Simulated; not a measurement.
# Ir4Ge4La2, r2SCAN: a self-consistent calculation at fixed positions

Program: an electronic-structure code (development build), plane waves with its own PAW datasets. The cell is a known structure type with other elements put in, then strained and with its atoms displaced. It was generated, and needn't be a real material.

## Input

Lengths are in Å, energies in eV and positions fractional. Keys for the starting density, mixing and convergence are left out.

```yaml
crystal:
  lattice:
    - [4.113273, -0.053275, 0.007669]
    - [-0.053275, 4.075308, -0.028366]
    - [0.018251, -0.067503, 9.782614]
  atoms:
    - { symbol: Ir, position: [0.011434, 0.954073, 0.998271] }
    - { symbol: Ir, position: [0.489043, 0.511317, 0.004521] }
    - { symbol: Ge, position: [0.99388, 0.515481, 0.865942] }
    - { symbol: Ge, position: [0.508646, 0.011395, 0.134396] }
    - { symbol: La, position: [0.994166, 0.492821, 0.261122] }
    - { symbol: La, position: [0.502082, 0.979031, 0.734604] }
    - { symbol: Ge, position: [0.999409, 0.978845, 0.494633] }
    - { symbol: Ge, position: [0.496797, 0.495591, 0.494123] }
    - { symbol: Ir, position: [0.985161, 0.491495, 0.630277] }
    - { symbol: Ir, position: [0.507458, 0.980571, 0.372633] }
kpoints:
  mp_grid: { grid: [5, 5, 2], shift: [0.5, 0.5, 0.5] }
magnetization:
  spin_polarized: false
scf:
  occupations: { method: fermi_dirac }
  lower_state_search: "off"
hamiltonian:
  pseudopotentials: { kind: paw }
  xc: r2scan
basis:
  ecutwfc: 500
```

## Result

- Free energy: -77541.7172 eV per cell, -7754.1717 eV per atom (its zero depends on the PAW datasets)
- Energy extrapolated to zero smearing: -77541.6342 eV per cell
- Valence electrons: 146
- k-points at the start of the run: 25
- Spin: not polarised

Electrons near each atom are the smooth valence density's integral over a sphere (radii in Å: Ir 1.40, Ge 1.40, La 1.40). The spheres may overlap, only waves up to 11 Å⁻¹ are summed, and the values aren't ionic charges.

| Atom | Electrons |
|---|---|
| Ir 1 | 16.40 |
| Ir 2 | 16.33 |
| Ge 3 | 14.01 |
| Ge 4 | 13.87 |
| La 5 | 8.44 |
| La 6 | 8.40 |
| Ge 7 | 13.78 |
| Ge 8 | 13.77 |
| Ir 9 | 16.56 |
| Ir 10 | 16.66 |

Long-wave Fourier components of the smooth valence density, as its integral over the cell times exp(-iG·r), in electrons:

| h k l | d, Å | Re | Im |
|---|---|---|---|
| 0 0 1 | 9.782 | -0.64 | -1.07 |
| 0 0 2 | 4.891 | 32.9 | 0.84 |
| 1 0 0 | 4.112 | -0.03 | 1.18 |
| 0 1 0 | 4.074 | -0.69 | 7.38 |
| 1 0 1 | 3.796 | 0.20 | 21.0 |
| 1 0 -1 | 3.786 | 0.55 | -25.1 |
| 0 1 -1 | 3.779 | 0.17 | 24.7 |
| 0 1 1 | 3.743 | -1.43 | -19.3 |
| 0 0 3 | 3.261 | 3.58 | -3.02 |
| 1 0 2 | 3.153 | 0.26 | -1.02 |
| 0 1 -2 | 3.152 | 3.41 | 3.85 |
| 1 0 -2 | 3.142 | -0.99 | -3.09 |
| 0 1 2 | 3.109 | -3.48 | 4.80 |
| 1 -1 0 | 2.933 | -8.24 | -3.05 |

This state isn't known to be the ground state.
